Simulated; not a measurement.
# F6KYCs2, r2SCAN: a self-consistent calculation at fixed positions

Program: an electronic-structure code (development build), plane waves with its own PAW datasets. The cell is a slab in vacuum. It was generated, and needn't be a real material.

## Input

Lengths are in Å, energies in eV and positions fractional. Keys for the starting density, mixing and convergence are left out.

```yaml
crystal:
  lattice:
    - [7.140496, 0.0, 0.0]
    - [3.314427, -5.823652, 0.0]
    - [0.0, 0.0, 21.92135368]
  atoms:
    - { symbol: F, position: [0.231797, 0.779711, 0.38774978] }
    - { symbol: F, position: [0.845407, 0.222974, 0.40830511] }
    - { symbol: F, position: [0.012465, 0.430705, 0.5426265] }
    - { symbol: F, position: [0.473028, 0.00159, 0.53745078] }
    - { symbol: F, position: [0.491864, 0.415362, 0.55428288] }
    - { symbol: F, position: [0.819788, 0.803377, 0.40411663] }
    - { symbol: K, position: [0.696603, 0.566424, 0.4811925] }
    - { symbol: "Y", position: [0.357598, 0.213832, 0.61225022] }
    - { symbol: Cs, position: [0.262208, 0.359022, 0.42729007] }
    - { symbol: Cs, position: [0.984718, 0.960072, 0.53698491] }
kpoints:
  mp_grid: { grid: [3, 3, 1], shift: [0.5, 0.0, 0.0] }
magnetization:
  spin_polarized: false
scf:
  occupations: { method: fermi_dirac }
  lower_state_search: "off"
hamiltonian:
  pseudopotentials: { kind: paw }
  xc: r2scan
efield:
  axis: 3
  dipole_correction: true
basis:
  ecutwfc: 500
```

## Result

- Free energy: -21636.6140 eV per cell, -2163.6614 eV per atom (its zero depends on the PAW datasets)
- Energy extrapolated to zero smearing: -21636.4122 eV per cell
- Valence electrons: 80
- k-points at the start of the run: 5
- Spin: not polarised

Electrons near each atom are the smooth valence density's integral over a sphere (radii in Å: F 0.96, K 1.40, Y 1.40, Cs 1.40). The spheres may overlap, only waves up to 11 Å⁻¹ are summed, and the values aren't ionic charges.

| Atom | Electrons |
|---|---|
| F 1 | 6.51 |
| F 2 | 6.55 |
| F 3 | 6.67 |
| F 4 | 6.71 |
| F 5 | 6.67 |
| F 6 | 6.54 |
| K 7 | 7.86 |
| Y 8 | 8.63 |
| Cs 9 | 6.67 |
| Cs 10 | 6.65 |

Long-wave Fourier components of the smooth valence density, as its integral over the cell times exp(-iG·r), in electrons:

| h k l | d, Å | Re | Im |
|---|---|---|---|
| 0 0 1 | 21.921 | -70.3 | -2.73 |
| 0 0 2 | 10.961 | 45.8 | 3.89 |
| 0 0 3 | 7.307 | -16.9 | -1.69 |
| 1 0 0 | 6.206 | -0.85 | -2.31 |
| 1 0 1 | 5.971 | 5.45 | -7.32 |
| 1 0 -1 | 5.971 | -4.08 | 8.13 |
| 1 1 0 | 5.968 | -5.97 | 4.54 |
| 0 1 0 | 5.824 | -3.30 | -8.40 |
| 1 1 1 | 5.758 | 4.24 | -10.5 |
| 1 1 -1 | 5.758 | 6.73 | 4.91 |
| 0 1 1 | 5.628 | 13.2 | 7.68 |
| 0 1 -1 | 5.628 | -5.18 | 6.87 |
| 0 0 4 | 5.480 | -6.25 | -4.54 |
| 1 0 2 | 5.400 | -8.31 | 16.0 |

This state isn't known to be the ground state.
